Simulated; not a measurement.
# AsGe, a composed functional: a self-consistent calculation at fixed positions

Program: an electronic-structure code (development build), plane waves with its own PAW datasets. The cell matches entry 1528444 of the Crystallography Open Database, at 1.038 times its volume per atom.

## Input

Lengths are in Å, energies in eV and positions fractional. Keys for the starting density, mixing and convergence are left out.

```yaml
crystal:
  lattice:
    - [-1.8808882, 1.8808882, 2.95271601]
    - [1.8808882, -1.8808882, 2.95271601]
    - [1.8808882, 1.8808882, -2.95271601]
  atoms:
    - { symbol: As, position: [0.414, 0.414, 0.0] }
    - { symbol: Ge, position: [0.0, 0.0, 0.0] }
kpoints:
  mp_grid: { grid: [6, 6, 7], shift: [0.5, 0.5, 0.0] }
magnetization:
  spin_polarized: false
scf:
  occupations: { method: fermi_dirac, width: 0.0242 }
  lower_state_search: "off"
hamiltonian:
  pseudopotentials: { kind: paw }
  xc:
    exchange: { pbe: { weight: 1.0, kappa: 1.151, mu: 0.1468 } }
    correlation: pbe
basis:
  ecutwfc: 420
```

## Result

- Free energy: -9081.9002 eV per cell, -4540.9501 eV per atom (its zero depends on the PAW datasets)
- Energy extrapolated to zero smearing: -9081.8996 eV per cell
- Valence electrons: 29
- k-points at the start of the run: 75
- Spin: not polarised

Electrons near each atom are the smooth valence density's integral over a sphere (radii in Å: As 1.40, Ge 1.40). The spheres may overlap, only waves up to 11 Å⁻¹ are summed, and the values aren't ionic charges.

| Atom | Electrons |
|---|---|
| As 1 | 14.02 |
| Ge 2 | 12.81 |

Long-wave Fourier components of the smooth valence density, as its integral over the cell times exp(-iG·r), in electrons:

| h k l | d, Å | Re | Im |
|---|---|---|---|
| 0 1 0 | 3.173 | 1.00 | -5.34 |
| 1 0 -1 | 3.173 | 1.01 | -5.34 |
| 0 1 -1 | 3.173 | 1.01 | -5.34 |
| 1 0 0 | 3.173 | 1.00 | -5.34 |
| 1 1 -1 | 2.953 | 14.2 | 8.77 |
| 0 0 1 | 2.660 | 18.1 | 0.00 |
| 1 -1 0 | 2.660 | 18.1 | 0.00 |
| 0 2 -1 | 1.976 | 10.5 | 6.20 |
| 1 1 0 | 1.976 | 10.5 | 6.20 |
| 1 1 -2 | 1.976 | 10.5 | 6.19 |
| 2 0 -1 | 1.976 | 10.5 | 6.20 |
| 1 -1 -1 | 1.881 | 13.6 | 0.00 |
| 1 -1 1 | 1.881 | 13.6 | 0.00 |
| 1 2 -2 | 1.744 | 6.74 | -6.08 |

This state isn't known to be the ground state.
